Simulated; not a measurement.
# AuTl2Cl6, PBE: a self-consistent calculation at fixed positions

Program: an electronic-structure code (development build), plane waves with its own PAW datasets. The cell is a known structure type with other elements put in, then strained and with its atoms displaced. It was generated, and needn't be a real material.

## Input

Lengths are in Å, energies in eV and positions fractional. Keys for the starting density, mixing and convergence are left out.

```yaml
crystal:
  lattice:
    - [0.009674, 4.791801, 4.877768]
    - [4.864013, -0.096676, 4.984118]
    - [4.859943, 4.894081, -0.092606]
  atoms:
    - { symbol: Au, position: [0.0171, 0.975021, 0.021254] }
    - { symbol: Tl, position: [0.269293, 0.222933, 0.23346] }
    - { symbol: Tl, position: [0.764131, 0.73271, 0.758084] }
    - { symbol: Cl, position: [0.752812, 0.241683, 0.230663] }
    - { symbol: Cl, position: [0.289968, 0.756103, 0.205979] }
    - { symbol: Cl, position: [0.209296, 0.780606, 0.736852] }
    - { symbol: Cl, position: [0.733051, 0.231672, 0.84567] }
    - { symbol: Cl, position: [0.238276, 0.254979, 0.803803] }
    - { symbol: Cl, position: [0.789583, 0.791032, 0.169307] }
kpoints:
  mp_grid: { grid: [3, 3, 3], shift: [0.5, 0.0, 0.5] }
magnetization:
  spin_polarized: false
scf:
  occupations: { method: methfessel_paxton, width: 0.1249 }
  lower_state_search: "off"
hamiltonian:
  pseudopotentials: { kind: paw }
  xc: pbe
basis:
  ecutwfc: 420
```

## Result

- Free energy: -42517.3580 eV per cell, -4724.1509 eV per atom (its zero depends on the PAW datasets)
- Energy extrapolated to zero smearing: -42517.3570 eV per cell
- Valence electrons: 87
- k-points at the start of the run: 14
- Spin: not polarised

Electrons near each atom are the smooth valence density's integral over a sphere (radii in Å: Au 1.40, Tl 1.40, Cl 1.28). The spheres may overlap, only waves up to 11 Å⁻¹ are summed, and the values aren't ionic charges.

| Atom | Electrons |
|---|---|
| Au 1 | 18.40 |
| Tl 2 | 11.13 |
| Tl 3 | 11.11 |
| Cl 4 | 6.24 |
| Cl 5 | 6.27 |
| Cl 6 | 6.21 |
| Cl 7 | 6.27 |
| Cl 8 | 6.17 |
| Cl 9 | 6.48 |

Long-wave Fourier components of the smooth valence density, as its integral over the cell times exp(-iG·r), in electrons:

| h k l | d, Å | Re | Im |
|---|---|---|---|
| 0 1 0 | 5.745 | 20.3 | 2.28 |
| 0 0 1 | 5.739 | 27.5 | -2.44 |
| 1 1 1 | 5.598 | 14.6 | -1.64 |
| 1 0 0 | 5.583 | 17.0 | -1.57 |
| 1 1 0 | 4.974 | 6.77 | 2.67 |
| 1 0 1 | 4.888 | 6.06 | 2.58 |
| 0 1 1 | 4.857 | 5.51 | -5.04 |
| 0 1 -1 | 3.559 | 22.5 | 4.32 |
| 1 2 1 | 3.480 | 20.1 | 4.55 |
| 1 0 -1 | 3.470 | 20.1 | -0.07 |
| 1 1 2 | 3.448 | 20.6 | -1.64 |
| 1 -1 0 | 3.443 | 19.7 | -7.26 |
| 2 1 1 | 3.418 | 19.9 | 3.16 |
| 1 2 0 | 3.024 | 11.3 | 3.31 |

This state isn't known to be the ground state.
